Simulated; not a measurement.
# La2Ta2C2O2, PBE: a self-consistent calculation at fixed positions

Program: an electronic-structure code (development build), plane waves with its own PAW datasets. The cell is a known structure type with other elements put in, at an estimated volume. It was generated, and needn't be a real material.

## Input

Lengths are in Å, energies in eV and positions fractional. Keys for the starting density, mixing and convergence are left out.

```yaml
crystal:
  lattice:
    - [3.839112, 0.0, 0.0]
    - [0.0, 3.839112, 0.0]
    - [0.0, 0.0, 8.536923]
  atoms:
    - { symbol: La, position: [0.25, 0.25, 0.1365] }
    - { symbol: La, position: [0.75, 0.75, 0.8635] }
    - { symbol: Ta, position: [0.75, 0.25, 0.5] }
    - { symbol: Ta, position: [0.25, 0.75, 0.5] }
    - { symbol: C, position: [0.25, 0.25, 0.6625] }
    - { symbol: C, position: [0.75, 0.75, 0.3375] }
    - { symbol: O, position: [0.75, 0.25, 0.0] }
    - { symbol: O, position: [0.25, 0.75, 0.0] }
kpoints:
  mp_grid: { grid: [5, 5, 2], shift: [0.0, 0.0, 0.5] }
magnetization:
  spin_polarized: false
scf:
  occupations: { method: cold, width: 0.0178 }
  lower_state_search: "off"
hamiltonian:
  pseudopotentials: { kind: paw }
  xc: pbe
basis:
  ecutwfc: 420
```

## Result

- Free energy: -34005.7900 eV per cell, -4250.7237 eV per atom (its zero depends on the PAW datasets)
- Energy extrapolated to zero smearing: -34005.7897 eV per cell
- Valence electrons: 68
- k-points at the start of the run: 6
- Spin: not polarised

Electrons near each atom are the smooth valence density's integral over a sphere (radii in Å: La 1.40, Ta 1.40, C 1.06, O 0.95). The spheres may overlap, only waves up to 11 Å⁻¹ are summed, and the values aren't ionic charges.

| Atom | Electrons |
|---|---|
| La 1 | 8.51 |
| La 2 | 8.51 |
| Ta 3 | 11.42 |
| Ta 4 | 11.42 |
| C 5 | 3.58 |
| C 6 | 3.58 |
| O 7 | 5.83 |
| O 8 | 5.83 |

Long-wave Fourier components of the smooth valence density, as its integral over the cell times exp(-iG·r), in electrons:

| h k l | d, Å | Re | Im |
|---|---|---|---|
| 0 0 1 | 8.537 | -3.46 | 0.00 |
| 0 0 2 | 4.269 | 24.0 | 0.00 |
| 0 1 1 | 3.501 | -3.10 | 0.00 |
| 0 1 -1 | 3.501 | 3.10 | 0.00 |
| 1 0 1 | 3.501 | -3.10 | 0.00 |
| 1 0 -1 | 3.501 | 3.10 | 0.00 |
| 0 1 2 | 2.854 | -11.4 | 0.00 |
| 0 1 -2 | 2.854 | 11.4 | 0.00 |
| 1 0 2 | 2.854 | -11.4 | 0.00 |
| 1 0 -2 | 2.854 | 11.4 | 0.00 |
| 0 0 3 | 2.846 | -5.41 | 0.00 |
| 1 1 0 | 2.715 | 8.91 | 0.00 |
| 1 -1 0 | 2.715 | -8.91 | 0.00 |
| 1 1 1 | 2.587 | -4.49 | 0.00 |

This state isn't known to be the ground state.
